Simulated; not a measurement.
# Cl4Bi2Ag2S2, r2SCAN with spin-orbit coupling: a self-consistent calculation at fixed positions

Program: an electronic-structure code (development build), plane waves with its own PAW datasets. The cell is strained, with displaced atoms. It was generated, and needn't be a real material.

## Input

Lengths are in Å, energies in eV and positions fractional. Keys for the starting density, mixing and convergence are left out.

```yaml
crystal:
  lattice:
    - [3.955936, -0.021777, 0.011402]
    - [2.015566, -6.736419, -0.056265]
    - [-0.025336, -0.079754, -8.692009]
  atoms:
    - { symbol: Cl, position: [0.35483, 0.317246, 0.428085] }
    - { symbol: Cl, position: [0.643494, 0.689231, 0.936946] }
    - { symbol: Cl, position: [0.662561, 0.662095, 0.566529] }
    - { symbol: Cl, position: [0.325446, 0.313466, 0.069301] }
    - { symbol: Bi, position: [0.296539, 0.411327, 0.750834] }
    - { symbol: Bi, position: [0.718949, 0.572855, 0.261196] }
    - { symbol: Ag, position: [0.011812, 0.001518, 0.502509] }
    - { symbol: Ag, position: [0.005995, 0.994566, 0.993637] }
    - { symbol: S, position: [0.934561, 0.159984, 0.757893] }
    - { symbol: S, position: [0.071086, 0.833872, 0.255379] }
kpoints:
  mp_grid: { grid: [5, 3, 2], shift: [0.5, 0.5, 0.0] }
magnetization:
  noncollinear: true
  spin_orbit: true
scf:
  occupations: { method: fermi_dirac, width: 0.0218 }
hamiltonian:
  pseudopotentials: { kind: paw_fr }
  xc: r2scan
basis:
  ecutwfc: 500
```

## Result

- Free energy: -46097.5619 eV per cell, -4609.7562 eV per atom (its zero depends on the PAW datasets)
- Energy extrapolated to zero smearing: -46097.5619 eV per cell
- Valence electrons: 108
- k-points at the start of the run: 16
- Spin: spinor wavefunctions, with every site's spin moment under 0.01 μB

Electrons near each atom are the smooth valence density's integral over a sphere (radii in Å: Cl 1.28, Bi 1.40, Ag 1.40, S 1.32). The spheres may overlap, only waves up to 11 Å⁻¹ are summed, and the values aren't ionic charges.

| Atom | Electrons |
|---|---|
| Cl 1 | 6.23 |
| Cl 2 | 6.21 |
| Cl 3 | 6.23 |
| Cl 4 | 6.21 |
| Bi 5 | 12.63 |
| Bi 6 | 12.63 |
| Ag 7 | 17.99 |
| Ag 8 | 18.06 |
| S 9 | 5.48 |
| S 10 | 5.40 |

Long-wave Fourier components of the smooth valence density, as its integral over the cell times exp(-iG·r), in electrons:

| h k l | d, Å | Re | Im |
|---|---|---|---|
| 0 0 1 | 8.691 | -0.66 | 0.58 |
| 0 1 0 | 6.724 | 7.30 | -0.89 |
| 0 1 1 | 5.366 | 12.3 | 1.87 |
| 0 1 -1 | 5.271 | -9.14 | -1.16 |
| 0 0 2 | 4.345 | 15.2 | 2.96 |
| 1 1 0 | 3.807 | 20.6 | -1.77 |
| 1 0 0 | 3.784 | 20.8 | -1.70 |
| 0 1 2 | 3.681 | 35.7 | 1.59 |
| 0 1 -2 | 3.619 | 36.6 | 1.20 |
| 1 1 -1 | 3.487 | 7.03 | 0.06 |
| 1 1 1 | 3.486 | -8.33 | 2.43 |
| 1 0 -1 | 3.483 | -8.58 | -0.69 |
| 1 0 1 | 3.455 | 9.21 | -0.64 |
| 0 2 0 | 3.362 | 23.2 | 0.98 |

This state isn't known to be the ground state.
